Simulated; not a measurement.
# O4CaGeLi2B, r2SCAN: a self-consistent calculation at fixed positions

Program: an electronic-structure code (development build), plane waves with its own PAW datasets. The cell is a crystal's, with a point defect. It was generated, and needn't be a real material.

## Input

Lengths are in Å, energies in eV and positions fractional. Keys for the starting density, mixing and convergence are left out.

```yaml
crystal:
  lattice:
    - [-2.753899, 2.644264, 3.386883]
    - [2.64615, -2.656068, 3.312091]
    - [2.812618, 2.714788, -3.396085]
  atoms:
    - { symbol: O, position: [0.352647, 0.353424, 0.396248] }
    - { symbol: O, position: [0.645456, 0.055203, 0.013919] }
    - { symbol: O, position: [0.940046, 0.955156, 0.603383] }
    - { symbol: O, position: [0.048287, 0.653381, 0.00298] }
    - { symbol: Ca, position: [0.498496, 0.49772, 0.002985] }
    - { symbol: Ge, position: [0.001288, 0.002032, 0.005324] }
    - { symbol: Li, position: [0.747626, 0.253597, 0.499985] }
    - { symbol: Li, position: [0.258433, 0.759758, 0.494591] }
    - { symbol: B, position: [0.667943, 0.898833, 0.604696] }
kpoints:
  mp_grid: { grid: [4, 4, 5], shift: [0.0, 0.0, 0.0] }
magnetization:
  spin_polarized: false
scf:
  occupations: { method: fermi_dirac, width: 0.0134 }
  lower_state_search: "off"
hamiltonian:
  pseudopotentials: { kind: paw }
  xc: r2scan
basis:
  ecutwfc: 500
```

## Result

- Free energy: -8965.9232 eV per cell, -996.2137 eV per atom (its zero depends on the PAW datasets)
- Energy extrapolated to zero smearing: -8965.9221 eV per cell
- Valence electrons: 57
- k-points at the start of the run: 42
- Spin: not polarised

Electrons near each atom are the smooth valence density's integral over a sphere (radii in Å: O 0.95, Ca 1.40, Ge 1.40, Li 1.40, B 1.15). The spheres may overlap, only waves up to 11 Å⁻¹ are summed, and the values aren't ionic charges.

| Atom | Electrons |
|---|---|
| O 1 | 5.70 |
| O 2 | 5.70 |
| O 3 | 5.93 |
| O 4 | 5.74 |
| Ca 5 | 8.43 |
| Ge 6 | 14.74 |
| Li 7 | 3.51 |
| Li 8 | 3.63 |
| B 9 | 4.00 |

Long-wave Fourier components of the smooth valence density, as its integral over the cell times exp(-iG·r), in electrons:

| h k l | d, Å | Re | Im |
|---|---|---|---|
| 1 0 -1 | 4.296 | 10.4 | -1.31 |
| 0 1 -1 | 4.190 | 7.26 | -1.71 |
| 1 0 0 | 4.178 | 6.11 | 1.83 |
| 0 1 0 | 4.166 | 9.50 | 0.86 |
| 0 0 1 | 3.865 | 13.8 | -0.12 |
| 1 -1 0 | 3.782 | 14.9 | 1.91 |
| 1 1 -1 | 3.348 | 7.39 | 1.27 |
| 1 -1 -1 | 2.728 | 4.81 | -1.78 |
| 1 -1 1 | 2.679 | 3.47 | -1.32 |
| 1 1 -2 | 2.562 | 15.1 | 12.7 |
| 2 0 -1 | 2.532 | 17.1 | -12.6 |
| 1 1 0 | 2.501 | 15.4 | 13.8 |
| 0 2 -1 | 2.483 | 16.1 | -14.3 |
| 1 0 -2 | 2.325 | -0.30 | 6.52 |

This state isn't known to be the ground state.
